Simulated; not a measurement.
# Cs2, PBE: a self-consistent calculation at fixed positions

Program: an electronic-structure code (development build), plane waves with its own PAW datasets. The system is an isolated atom, molecule or cluster in a periodic box.

## Input

Lengths are in Å, energies in eV and positions fractional. Keys for the starting density, mixing and convergence are left out.

```yaml
crystal:
  lattice:
    - [13.80494, 0.0, 0.0]
    - [0.0, 13.80494, 0.0]
    - [0.0, 0.0, 13.80494]
  atoms:
    - { symbol: Cs, position: [0.5, 0.5, 0.329094846], spin: 1.0 }
    - { symbol: Cs, position: [0.5, 0.5, 0.670905154], spin: 1.0 }
kpoints:
  mp_grid: { grid: [1, 1, 1], shift: [0.0, 0.0, 0.0] }
magnetization:
  spin_polarized: true
scf:
  occupations: { method: gaussian, width: 0.0979 }
hamiltonian:
  pseudopotentials: { kind: paw }
  xc: pbe
basis:
  ecutwfc: 420
```

## Result

- Free energy: -11340.6558 eV per cell, -5670.3279 eV per atom (its zero depends on the PAW datasets)
- Energy extrapolated to zero smearing: -11340.6558 eV per cell
- Valence electrons: 18
- k-points at the start of the run: 1
- Spin: collinear, with every site's spin moment under 0.01 μB

Electrons near each atom are the smooth valence density's integral over a sphere (radii in Å: Cs 1.40). The spheres may overlap, only waves up to 11 Å⁻¹ are summed, and the values aren't ionic charges.

| Atom | Electrons |
|---|---|
| Cs 1 | 6.65 |
| Cs 2 | 6.65 |

Long-wave Fourier components of the smooth valence density, as its integral over the cell times exp(-iG·r), in electrons:

| h k l | d, Å | Re | Im |
|---|---|---|---|
| 0 0 1 | 13.805 | -8.13 | 0.00 |
| 0 1 0 | 13.805 | -16.8 | 0.00 |
| 1 0 0 | 13.805 | -16.8 | 0.00 |
| 0 1 1 | 9.762 | 7.57 | 0.00 |
| 0 1 -1 | 9.762 | 7.57 | 0.00 |
| 1 0 1 | 9.762 | 7.57 | 0.00 |
| 1 0 -1 | 9.762 | 7.57 | 0.00 |
| 1 1 0 | 9.762 | 15.7 | 0.00 |
| 1 -1 0 | 9.762 | 15.7 | 0.00 |
| 1 1 1 | 7.970 | -7.10 | 0.00 |
| 1 1 -1 | 7.970 | -7.10 | 0.00 |
| 1 -1 1 | 7.970 | -7.10 | 0.00 |
| 1 -1 -1 | 7.970 | -7.10 | 0.00 |
| 0 0 2 | 6.902 | -7.15 | 0.00 |

This state isn't known to be the ground state.
